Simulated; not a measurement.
# As4Os2, a composed functional: a self-consistent calculation at fixed positions

Program: an electronic-structure code (development build), plane waves with its own PAW datasets. The cell is a crystal's, with a point defect. It was generated, and needn't be a real material.

## Input

Lengths are in Å, energies in eV and positions fractional. Keys for the starting density, mixing and convergence are left out.

```yaml
crystal:
  lattice:
    - [5.487199, -0.016447, 0.058947]
    - [-0.018785, 6.129974, -0.059613]
    - [0.032648, -0.028907, 3.096734]
  atoms:
    - { symbol: As, position: [0.988821, 0.009844, 0.032003] }
    - { symbol: Os, position: [0.454405, 0.503606, 0.487594] }
    - { symbol: Os, position: [0.147404, 0.348118, 0.973192] }
    - { symbol: As, position: [0.835667, 0.628108, 0.949742] }
    - { symbol: As, position: [0.689775, 0.143209, 0.524895] }
    - { symbol: As, position: [0.31029, 0.862454, 0.534386] }
kpoints:
  mp_grid: { grid: [4, 3, 6], shift: [0.0, 0.0, 0.5] }
magnetization:
  spin_polarized: false
scf:
  occupations: { method: methfessel_paxton, width: 0.0515 }
  lower_state_search: "off"
hamiltonian:
  pseudopotentials: { kind: paw }
  xc: { exchange: r2scan, correlation: pbesol }
basis:
  ecutwfc: 500
```

## Result

- Free energy: -42297.1700 eV per cell, -7049.5283 eV per atom (its zero depends on the PAW datasets)
- Energy extrapolated to zero smearing: -42297.1697 eV per cell
- Valence electrons: 92
- k-points at the start of the run: 36
- Spin: not polarised

Electrons near each atom are the smooth valence density's integral over a sphere (radii in Å: As 1.40, Os 1.40). The spheres may overlap, only waves up to 11 Å⁻¹ are summed, and the values aren't ionic charges.

| Atom | Electrons |
|---|---|
| As 1 | 14.80 |
| Os 2 | 15.08 |
| Os 3 | 15.16 |
| As 4 | 14.19 |
| As 5 | 14.25 |
| As 6 | 14.31 |

Long-wave Fourier components of the smooth valence density, as the integral over the cell of the density times exp(-iG·r), in electrons:

| h k l | d, Å | Re | Im |
|---|---|---|---|
| 0 1 0 | 6.129 | -0.76 | -2.45 |
| 1 0 0 | 5.486 | 5.26 | -2.37 |
| 1 -1 0 | 4.099 | 6.91 | 4.47 |
| 1 1 0 | 4.076 | 11.3 | -0.08 |
| 0 0 1 | 3.096 | -0.54 | 5.76 |
| 0 2 0 | 3.064 | 12.1 | -2.94 |
| 0 1 -1 | 2.785 | -3.80 | 1.15 |
| 2 0 0 | 2.743 | -4.25 | 6.13 |
| 0 1 1 | 2.742 | -6.71 | -2.53 |
| 1 0 1 | 2.721 | 32.3 | 3.87 |
| 1 -2 0 | 2.682 | -29.7 | 0.63 |
| 1 0 -1 | 2.672 | 33.7 | 4.35 |
| 1 2 0 | 2.669 | 31.9 | -1.49 |
| 2 -1 0 | 2.509 | 19.3 | -2.29 |

This state isn't known to be the ground state.
